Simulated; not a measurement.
# NdBi2O4Cl, PBEsol: a self-consistent calculation at fixed positions

Program: an electronic-structure code (development build), plane waves with its own PAW datasets. The cell is a known structure type with other elements put in, at an estimated volume. It was generated, and needn't be a real material.

## Input

Lengths are in Å, energies in eV and positions fractional. Keys for the starting density, mixing and convergence are left out.

```yaml
crystal:
  lattice:
    - [3.92758318, 0.0, 0.0]
    - [0.0, 3.92758318, 0.0]
    - [0.0, 0.0, 9.21919653]
  atoms:
    - { symbol: Nd, position: [0.0, 0.0, 0.0] }
    - { symbol: Bi, position: [0.5, 0.5, 0.7242] }
    - { symbol: Bi, position: [0.5, 0.5, 0.2758] }
    - { symbol: O, position: [0.5, 0.0, 0.839] }
    - { symbol: O, position: [0.0, 0.5, 0.839] }
    - { symbol: O, position: [0.5, 0.0, 0.161] }
    - { symbol: O, position: [0.0, 0.5, 0.161] }
    - { symbol: Cl, position: [0.0, 0.0, 0.5] }
kpoints:
  mp_grid: { grid: [5, 5, 2], shift: [0.5, 0.5, 0.0] }
magnetization:
  spin_polarized: false
scf:
  occupations: { method: fermi_dirac, width: 0.1249 }
  lower_state_search: "off"
hamiltonian:
  pseudopotentials: { kind: paw }
  xc: pbesol
basis:
  ecutwfc: 420
```

## Result

- Free energy: -35028.2892 eV per cell, -4378.5362 eV per atom (its zero depends on the PAW datasets)
- Energy extrapolated to zero smearing: -35027.8763 eV per cell
- Valence electrons: 75
- k-points at the start of the run: 12
- Spin: not polarised

Electrons near each atom are the smooth valence density's integral over a sphere (radii in Å: Nd 1.40, Bi 1.40, O 0.95, Cl 1.28). The spheres may overlap, only waves up to 11 Å⁻¹ are summed, and the values aren't ionic charges.

| Atom | Electrons |
|---|---|
| Nd 1 | 11.51 |
| Bi 2 | 12.73 |
| Bi 3 | 12.73 |
| O 4 | 5.66 |
| O 5 | 5.66 |
| O 6 | 5.66 |
| O 7 | 5.66 |
| Cl 8 | 6.14 |

Long-wave Fourier components of the smooth valence density, as its integral over the cell times exp(-iG·r), in electrons:

| h k l | d, Å | Re | Im |
|---|---|---|---|
| 0 0 1 | 9.219 | 14.1 | 0.00 |
| 0 0 2 | 4.610 | -15.1 | 0.00 |
| 0 1 0 | 3.928 | -6.23 | 0.00 |
| 1 0 0 | 3.928 | -6.23 | 0.00 |
| 0 1 1 | 3.613 | 6.74 | 0.00 |
| 0 1 -1 | 3.613 | 6.74 | 0.00 |
| 1 0 1 | 3.613 | 6.74 | 0.00 |
| 1 0 -1 | 3.613 | 6.74 | 0.00 |
| 0 0 3 | 3.073 | -7.58 | 0.00 |
| 0 1 2 | 2.990 | 24.8 | 0.00 |
| 0 1 -2 | 2.990 | 24.8 | 0.00 |
| 1 0 2 | 2.990 | 24.8 | 0.00 |
| 1 0 -2 | 2.990 | 24.8 | 0.00 |
| 1 1 0 | 2.777 | 6.33 | 0.00 |

This state isn't known to be the ground state.
